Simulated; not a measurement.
# Co4Cd2Ge2Se8, a composed functional: a self-consistent calculation at fixed positions

Program: an electronic-structure code (development build), plane waves with its own PAW datasets. The cell is disordered. It was generated, and needn't be a real material.

## Input

Lengths are in Å, energies in eV and positions fractional. Keys for the starting density, mixing and convergence are left out.

```yaml
crystal:
  lattice:
    - [7.057739, 0.739458, -0.820707]
    - [0.577088, 7.243498, -0.187626]
    - [0.102414, 2.747325, 7.799378]
  atoms:
    - { symbol: Co, position: [0.272242, 0.750034, 0.161139] }
    - { symbol: Co, position: [0.34017, 0.584118, 0.881802] }
    - { symbol: Co, position: [0.075113, 0.91352, 0.615578] }
    - { symbol: Co, position: [0.704496, 0.217071, 0.46659] }
    - { symbol: Cd, position: [0.486053, 0.971998, 0.738776] }
    - { symbol: Cd, position: [0.283117, 0.301044, 0.296338] }
    - { symbol: Ge, position: [0.384529, 0.425373, 0.601622] }
    - { symbol: Ge, position: [0.00804, 0.050199, 0.242409] }
    - { symbol: Se, position: [0.626579, 0.250771, 0.103875] }
    - { symbol: Se, position: [0.999723, 0.639729, 0.41135] }
    - { symbol: Se, position: [0.276899, 0.165631, 0.978032] }
    - { symbol: Se, position: [0.68628, 0.596256, 0.196745] }
    - { symbol: Se, position: [0.771426, 0.324199, 0.776302] }
    - { symbol: Se, position: [0.972571, 0.496432, 0.986917] }
    - { symbol: Se, position: [0.586135, 0.895434, 0.368892] }
    - { symbol: Se, position: [0.849716, 0.908899, 0.983722] }
kpoints:
  mp_grid: { grid: [3, 3, 3], shift: [0.0, 0.0, 0.5] }
magnetization:
  spin_polarized: false
scf:
  occupations: { method: fermi_dirac }
  lower_state_search: "off"
hamiltonian:
  pseudopotentials: { kind: paw }
  xc: { exchange: r2scan, correlation: pbe }
basis:
  ecutwfc: 500
```

## Result

- Free energy: -89466.9437 eV per cell, -5591.6840 eV per atom (its zero depends on the PAW datasets)
- Energy extrapolated to zero smearing: -89466.5843 eV per cell
- Valence electrons: 264
- k-points at the start of the run: 14
- Spin: not polarised

Electrons near each atom are the smooth valence density's integral over a sphere (radii in Å: Co 1.39, Cd 1.40, Ge 1.40, Se 1.40). The spheres may overlap, only waves up to 11 Å⁻¹ are summed, and the values aren't ionic charges.

| Atom | Electrons |
|---|---|
| Co 1 | 15.86 |
| Co 2 | 15.89 |
| Co 3 | 15.78 |
| Co 4 | 15.92 |
| Cd 5 | 18.51 |
| Cd 6 | 18.51 |
| Ge 7 | 12.43 |
| Ge 8 | 12.48 |
| Se 9 | 14.73 |
| Se 10 | 14.74 |
| Se 11 | 14.80 |
| Se 12 | 14.68 |
| Se 13 | 14.72 |
| Se 14 | 14.71 |
| Se 15 | 14.73 |
| Se 16 | 14.73 |

Long-wave Fourier components of the smooth valence density, as its integral over the cell times exp(-iG·r), in electrons:

| h k l | d, Å | Re | Im |
|---|---|---|---|
| 0 0 1 | 7.805 | 17.0 | -22.4 |
| 1 0 0 | 6.964 | -11.2 | -3.64 |
| 0 1 0 | 6.755 | 4.70 | -11.4 |
| 0 1 1 | 6.203 | -8.77 | 6.77 |
| 1 0 -1 | 5.558 | 0.24 | 3.37 |
| 1 1 0 | 5.470 | 11.2 | 28.0 |
| 1 0 1 | 4.897 | 6.71 | -14.7 |
| 1 1 1 | 4.870 | -3.13 | -2.34 |
| 0 1 -1 | 4.443 | -16.5 | -4.03 |
| 1 -1 -1 | 4.426 | 5.34 | 26.7 |
| 1 -1 0 | 4.401 | -13.4 | -11.8 |
| 1 1 -1 | 4.170 | -4.46 | -25.7 |
| 0 1 2 | 3.987 | -4.81 | -14.4 |
| 0 0 2 | 3.902 | -3.65 | 4.05 |

This state isn't known to be the ground state.
